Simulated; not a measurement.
# Pr2CoRuAlC, PBE: a self-consistent calculation at fixed positions

Program: an electronic-structure code (development build), plane waves with its own PAW datasets. The cell is a crystal's, with a point defect. It was generated, and needn't be a real material.

## Input

Lengths are in Å, energies in eV and positions fractional. Keys for the starting density, mixing and convergence are left out.

```yaml
crystal:
  lattice:
    - [-2.156051, 3.128518, 4.56065]
    - [4.307483, -0.026439, 0.016125]
    - [2.116894, 3.13884, -4.586069]
  atoms:
    - { symbol: Pr, position: [0.158778, 0.666069, 0.816015] }
    - { symbol: Pr, position: [0.842223, 0.288673, 0.199434] }
    - { symbol: Co, position: [0.336563, 0.958444, 0.29324] }
    - { symbol: Ru, position: [0.690232, 0.976153, 0.692417] }
    - { symbol: Al, position: [0.508751, 0.474, 0.486035] }
    - { symbol: C, position: [0.024654, 0.952944, 0.026679] }
kpoints:
  mp_grid: { grid: [4, 5, 4], shift: [0.5, 0.5, 0.5] }
magnetization:
  spin_polarized: false
scf:
  occupations: { method: fermi_dirac }
  lower_state_search: "off"
hamiltonian:
  pseudopotentials: { kind: paw }
  xc: pbe
basis:
  ecutwfc: 420
```

## Result

- Free energy: -25662.7607 eV per cell, -4277.1268 eV per atom (its zero depends on the PAW datasets)
- Energy extrapolated to zero smearing: -25662.3088 eV per cell
- Valence electrons: 66
- k-points at the start of the run: 40
- Spin: not polarised

Electrons near each atom are the smooth valence density's integral over a sphere (radii in Å: Pr 1.40, Co 1.39, Ru 1.40, Al 1.40, C 1.06). The spheres may overlap, only waves up to 11 Å⁻¹ are summed, and the values aren't ionic charges.

| Atom | Electrons |
|---|---|
| Pr 1 | 10.40 |
| Pr 2 | 10.39 |
| Co 3 | 17.17 |
| Ru 4 | 15.29 |
| Al 5 | 2.35 |
| C 6 | 3.76 |

Long-wave Fourier components of the smooth valence density, as its integral over the cell times exp(-iG·r), in electrons:

| h k l | d, Å | Re | Im |
|---|---|---|---|
| 0 0 1 | 5.192 | -0.50 | -3.21 |
| 1 0 0 | 5.154 | -0.99 | -1.03 |
| 1 0 -1 | 4.581 | 21.7 | -4.50 |
| 0 1 0 | 3.909 | 21.4 | 5.28 |
| 1 -1 -1 | 3.887 | 17.5 | -8.52 |
| 1 -1 0 | 3.570 | -22.5 | 1.92 |
| 0 1 1 | 3.529 | -15.6 | -4.70 |
| 1 0 1 | 3.133 | -1.71 | 1.23 |
| 0 1 -1 | 2.831 | 1.54 | 4.09 |
| 2 -1 -1 | 2.801 | -6.30 | 1.52 |
| 1 1 0 | 2.798 | 0.33 | -2.71 |
| 1 -1 -2 | 2.794 | 7.33 | 3.14 |
| 1 0 -2 | 2.754 | -10.7 | 3.28 |
| 2 0 -1 | 2.737 | -19.9 | -0.73 |

This state isn't known to be the ground state.
